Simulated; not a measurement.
# Nb2Bi4Se8Ag2, a composed functional: a self-consistent calculation at fixed positions

Program: an electronic-structure code (development build), plane waves with its own PAW datasets. The cell is a slab in vacuum. It was generated, and needn't be a real material.

## Input

Lengths are in Å, energies in eV and positions fractional. Keys for the starting density, mixing and convergence are left out.

```yaml
crystal:
  lattice:
    - [5.846471, 0.0, 0.0]
    - [0.390958, -14.1667, 0.0]
    - [0.0, 0.0, 13.352744]
  atoms:
    - { symbol: Nb, position: [0.144019, 0.129179, 0.228956] }
    - { symbol: Nb, position: [0.391758, 0.622941, 0.225736] }
    - { symbol: Bi, position: [0.363884, 0.349568, 0.063767] }
    - { symbol: Bi, position: [0.387854, 0.901805, 0.394885] }
    - { symbol: Bi, position: [0.133488, 0.404418, 0.390925] }
    - { symbol: Bi, position: [0.112951, 0.857709, 0.062337] }
    - { symbol: Se, position: [0.343306, 0.166028, 0.373642] }
    - { symbol: Se, position: [0.925109, 0.255606, 0.191346] }
    - { symbol: Se, position: [0.358387, 0.09166, 0.091367] }
    - { symbol: Se, position: [0.912935, 0.997881, 0.280355] }
    - { symbol: Se, position: [0.16697, 0.596308, 0.087913] }
    - { symbol: Se, position: [0.616114, 0.506368, 0.268009] }
    - { symbol: Se, position: [0.167715, 0.671446, 0.369648] }
    - { symbol: Se, position: [0.586792, 0.76465, 0.195511] }
    - { symbol: Ag, position: [0.635133, 0.13217, 0.231425] }
    - { symbol: Ag, position: [0.857168, 0.630587, 0.232501] }
kpoints:
  mp_grid: { grid: [3, 2, 1], shift: [0.0, 0.0, 0.0] }
magnetization:
  spin_polarized: false
scf:
  occupations: { method: fermi_dirac }
  lower_state_search: "off"
hamiltonian:
  pseudopotentials: { kind: paw }
  xc: { exchange: { rpbe: 0.62, rpw86: 0.38 }, correlation: pbe }
basis:
  ecutwfc: 420
```

## Result

- Free energy: -118004.7664 eV per cell, -7375.2979 eV per atom (its zero depends on the PAW datasets)
- Energy extrapolated to zero smearing: -118004.4116 eV per cell
- Valence electrons: 252
- k-points at the start of the run: 4
- Spin: not polarised

Electrons near each atom are the smooth valence density's integral over a sphere (radii in Å: Nb 1.40, Bi 1.40, Se 1.40, Ag 1.40). The spheres may overlap, only waves up to 11 Å⁻¹ are summed, and the values aren't ionic charges.

| Atom | Electrons |
|---|---|
| Nb 1 | 11.91 |
| Nb 2 | 11.98 |
| Bi 3 | 12.57 |
| Bi 4 | 12.55 |
| Bi 5 | 12.56 |
| Bi 6 | 12.56 |
| Se 7 | 15.10 |
| Se 8 | 15.21 |
| Se 9 | 15.16 |
| Se 10 | 15.00 |
| Se 11 | 15.11 |
| Se 12 | 15.44 |
| Se 13 | 15.01 |
| Se 14 | 15.07 |
| Ag 15 | 18.24 |
| Ag 16 | 18.31 |

Long-wave Fourier components of the smooth valence density, as its integral over the cell times exp(-iG·r), in electrons:

| h k l | d, Å | Re | Im |
|---|---|---|---|
| 0 1 0 | 14.167 | 1.57 | 0.70 |
| 0 0 1 | 13.353 | 22.7 | -190 |
| 0 1 1 | 9.717 | -0.35 | -1.26 |
| 0 1 -1 | 9.717 | -1.56 | -0.01 |
| 0 2 0 | 7.083 | -5.00 | -57.8 |
| 0 0 2 | 6.676 | -70.1 | -14.9 |
| 0 2 1 | 6.257 | -68.5 | -3.70 |
| 0 2 -1 | 6.257 | 53.0 | -10.8 |
| 0 1 2 | 6.039 | -0.07 | 0.72 |
| 0 1 -2 | 6.039 | 2.52 | -2.08 |
| 1 0 0 | 5.844 | -2.85 | -40.5 |
| 1 1 0 | 5.456 | -10.6 | 5.11 |
| 1 0 1 | 5.354 | -6.15 | -0.18 |
| 1 0 -1 | 5.354 | 6.62 | -4.59 |

This state isn't known to be the ground state.
